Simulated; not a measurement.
# Fe2I4KDyS2, PBEsol: a self-consistent calculation at fixed positions

Program: an electronic-structure code (development build), plane waves with its own PAW datasets. The cell is a stack of two films. It was generated, and needn't be a real material.

## Input

Lengths are in Å, energies in eV and positions fractional. Keys for the starting density, mixing and convergence are left out.

```yaml
crystal:
  lattice:
    - [4.037836, 0.008055, 0.008478]
    - [2.011941, -3.505633, 0.003453]
    - [0.045138, 0.004833, 21.267395]
  atoms:
    - { symbol: Fe, position: [0.742772, 0.80997, 0.151923], spin: 4.0 }
    - { symbol: Fe, position: [0.882807, 0.708412, 0.485904], spin: -4.0 }
    - { symbol: I, position: [0.132028, 0.13766, 0.238735] }
    - { symbol: I, position: [0.071872, 0.215428, 0.563091] }
    - { symbol: I, position: [0.393746, 0.539321, 0.079073] }
    - { symbol: I, position: [0.457503, 0.454133, 0.389292] }
    - { symbol: K, position: [0.67887, 0.872994, 0.713475] }
    - { symbol: Dy, position: [0.044923, 0.216745, 0.882916], spin: 5.0 }
    - { symbol: S, position: [0.759177, 0.773739, 0.936273] }
    - { symbol: S, position: [0.464411, 0.376636, 0.803022] }
kpoints:
  mp_grid: { grid: [5, 5, 1], shift: [0.0, 0.5, 0.0] }
magnetization:
  spin_polarized: true
scf:
  occupations: { method: fermi_dirac }
hamiltonian:
  pseudopotentials: { kind: paw }
  xc: pbesol
basis:
  ecutwfc: 420
```

## Result

- Free energy: -52413.8127 eV per cell, -5241.3813 eV per atom (its zero depends on the PAW datasets)
- Energy extrapolated to zero smearing: -52413.5962 eV per cell
- Valence electrons: 141
- k-points at the start of the run: 13
- Spin: collinear
- Total spin moment of the cell: about 5.5 μB

Electrons near each atom are the smooth valence density's integral over a sphere (radii in Å: Fe 1.40, I 1.40, K 1.40, Dy 1.40, S 1.32). The spheres may overlap, only waves up to 11 Å⁻¹ are summed, and the values aren't ionic charges. The spin moments are the program's own, from other spheres that don't overlap.

| Atom | Electrons | Spin moment, μB |
|---|---|---|
| Fe 1 | 14.97 | 3.43 |
| Fe 2 | 15.07 | -3.13 |
| I 3 | 15.05 | 0.16 |
| I 4 | 15.18 | -0.06 |
| I 5 | 15.09 | 0.15 |
| I 6 | 15.02 | -0.14 |
| K 7 | 7.91 | 0.00 |
| Dy 8 | 17.97 | 4.84 |
| S 9 | 5.51 | 0.07 |
| S 10 | 5.37 | 0.06 |

Long-wave Fourier components of the smooth valence density, as its integral over the cell times exp(-iG·r), in electrons:

| h k l | d, Å | Re | Im |
|---|---|---|---|
| 0 0 1 | 21.267 | 0.97 | -13.6 |
| 0 0 2 | 10.634 | 11.0 | -0.39 |
| 0 0 3 | 7.089 | -37.0 | 3.06 |
| 0 0 4 | 5.317 | -14.3 | 4.52 |
| 0 0 5 | 4.253 | -16.0 | 1.89 |
| 0 0 6 | 3.545 | -21.5 | -25.2 |
| 0 1 0 | 3.510 | -6.01 | -5.55 |
| 1 0 0 | 3.506 | 14.2 | 0.92 |
| 1 1 0 | 3.494 | -13.8 | -9.54 |
| 0 1 -1 | 3.463 | -7.60 | -5.39 |
| 0 1 1 | 3.463 | 14.8 | 6.80 |
| 1 0 1 | 3.462 | -12.3 | 8.44 |
| 1 0 -1 | 3.457 | -4.03 | -12.8 |
| 1 1 1 | 3.450 | 13.0 | -10.4 |

This state isn't known to be the ground state. An open f shell has many self-consistent states, and a run often ends in a higher one.
